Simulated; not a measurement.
# Si2DyRh3, PBE: a self-consistent calculation at fixed positions

Program: an electronic-structure code (development build), plane waves with its own PAW datasets. The cell matches entry 1524205 of the Crystallography Open Database, at 1.035 times its volume per atom.

## Input

Lengths are in Å, energies in eV and positions fractional. Keys for the starting density, mixing and convergence are left out.

```yaml
crystal:
  lattice:
    - [5.548522, 0.0, 0.0]
    - [-2.774261, 4.805166, 0.0]
    - [0.0, 0.0, 3.581356]
  atoms:
    - { symbol: Si, position: [0.3333, 0.6667, 0.0] }
    - { symbol: Si, position: [0.6666, 0.3333, 0.0] }
    - { symbol: Dy, position: [0.0, 0.0, 0.0] }
    - { symbol: Rh, position: [0.5, 0.0, 0.5] }
    - { symbol: Rh, position: [0.5, 0.5, 0.5] }
    - { symbol: Rh, position: [0.0, 0.5, 0.5] }
kpoints:
  mp_grid: { grid: [4, 4, 5], shift: [0.0, 0.0, 0.5] }
magnetization:
  spin_polarized: false
scf:
  occupations: { method: fermi_dirac }
  lower_state_search: "off"
hamiltonian:
  pseudopotentials: { kind: paw }
  xc: pbe
basis:
  ecutwfc: 420
```

## Result

- Free energy: -31087.9553 eV per cell, -5181.3259 eV per atom (its zero depends on the PAW datasets)
- Energy extrapolated to zero smearing: -31087.5327 eV per cell
- Valence electrons: 79
- k-points at the start of the run: 21
- Spin: not polarised

Electrons near each atom are the smooth valence density's integral over a sphere (radii in Å: Si 1.40, Dy 1.40, Rh 1.40). The spheres may overlap, only waves up to 11 Å⁻¹ are summed, and the values aren't ionic charges.

| Atom | Electrons |
|---|---|
| Si 1 | 4.01 |
| Si 2 | 4.01 |
| Dy 3 | 17.84 |
| Rh 4 | 16.61 |
| Rh 5 | 16.61 |
| Rh 6 | 16.61 |

Long-wave Fourier components of the smooth valence density, as its integral over the cell times exp(-iG·r), in electrons:

| h k l | d, Å | Re | Im |
|---|---|---|---|
| 0 1 0 | 4.805 | -0.26 | 0.00 |
| 1 0 0 | 4.805 | -0.26 | 0.00 |
| 1 -1 0 | 4.805 | -0.26 | 0.00 |
| 0 0 1 | 3.581 | -19.2 | 0.00 |
| 0 1 1 | 2.872 | 21.6 | 0.00 |
| 0 1 -1 | 2.872 | 21.6 | 0.00 |
| 1 0 1 | 2.872 | 21.6 | 0.00 |
| 1 0 -1 | 2.872 | 21.6 | 0.00 |
| 1 -1 1 | 2.872 | 21.6 | 0.00 |
| 1 -1 -1 | 2.872 | 21.6 | 0.00 |
| 1 1 0 | 2.774 | 3.46 | 0.00 |
| 1 -2 0 | 2.774 | 3.46 | 0.00 |
| 2 -1 0 | 2.774 | 3.46 | 0.00 |
| 0 2 0 | 2.403 | 35.7 | 0.00 |

This state isn't known to be the ground state.
